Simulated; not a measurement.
# ScAl, a composed functional: a self-consistent calculation at fixed positions

Program: an electronic-structure code (development build), plane waves with its own PAW datasets. The system is an isolated atom, molecule or cluster in a periodic box.

## Input

Lengths are in Å, energies in eV and positions fractional. Keys for the starting density, mixing and convergence are left out.

```yaml
crystal:
  lattice:
    - [13.032558, 0.0, 0.0]
    - [0.0, 13.434865, 0.0]
    - [0.0, 0.0, 11.281808]
  atoms:
    - { symbol: Sc, position: [0.194373, 0.149435, 0.419914] }
    - { symbol: Al, position: [0.330588, 0.362145, 0.414393] }
kpoints:
  mp_grid: { grid: [1, 1, 1], shift: [0.0, 0.0, 0.0] }
magnetization:
  spin_polarized: false
scf:
  occupations: { method: fermi_dirac }
  lower_state_search: "off"
hamiltonian:
  pseudopotentials: { kind: paw }
  xc: { exchange: b88, correlation: pbe }
basis:
  ecutwfc: 420
```

## Result

- Free energy: -2674.5715 eV per cell, -1337.2858 eV per atom (its zero depends on the PAW datasets)
- Energy extrapolated to zero smearing: -2674.3480 eV per cell
- Valence electrons: 14
- k-points at the start of the run: 1
- Spin: not polarised

Electrons near each atom are the smooth valence density's integral over a sphere (radii in Å: Sc 1.40, Al 1.40). The spheres may overlap, only waves up to 11 Å⁻¹ are summed, and the values aren't ionic charges.

| Atom | Electrons |
|---|---|
| Sc 1 | 9.26 |
| Al 2 | 1.56 |

Long-wave Fourier components of the smooth valence density, as its integral over the cell times exp(-iG·r), in electrons:

| h k l | d, Å | Re | Im |
|---|---|---|---|
| 0 1 0 | 13.435 | 4.38 | -10.6 |
| 1 0 0 | 13.033 | 2.23 | -12.3 |
| 0 0 1 | 11.282 | -11.4 | -6.36 |
| 1 1 0 | 9.354 | -6.58 | -6.00 |
| 1 -1 0 | 9.354 | 12.2 | -2.30 |
| 0 1 1 | 8.640 | -8.61 | 6.65 |
| 0 1 -1 | 8.640 | 1.07 | 10.7 |
| 1 0 1 | 8.530 | -7.54 | 8.98 |
| 1 0 -1 | 8.530 | 3.65 | 11.0 |
| 1 1 1 | 7.201 | 2.63 | 8.18 |
| 1 1 -1 | 7.201 | 8.17 | 2.17 |
| 1 -1 1 | 7.201 | -11.0 | -3.61 |
| 1 -1 -1 | 7.201 | -8.89 | 7.52 |
| 0 2 0 | 6.717 | -3.31 | -6.89 |

This state isn't known to be the ground state.
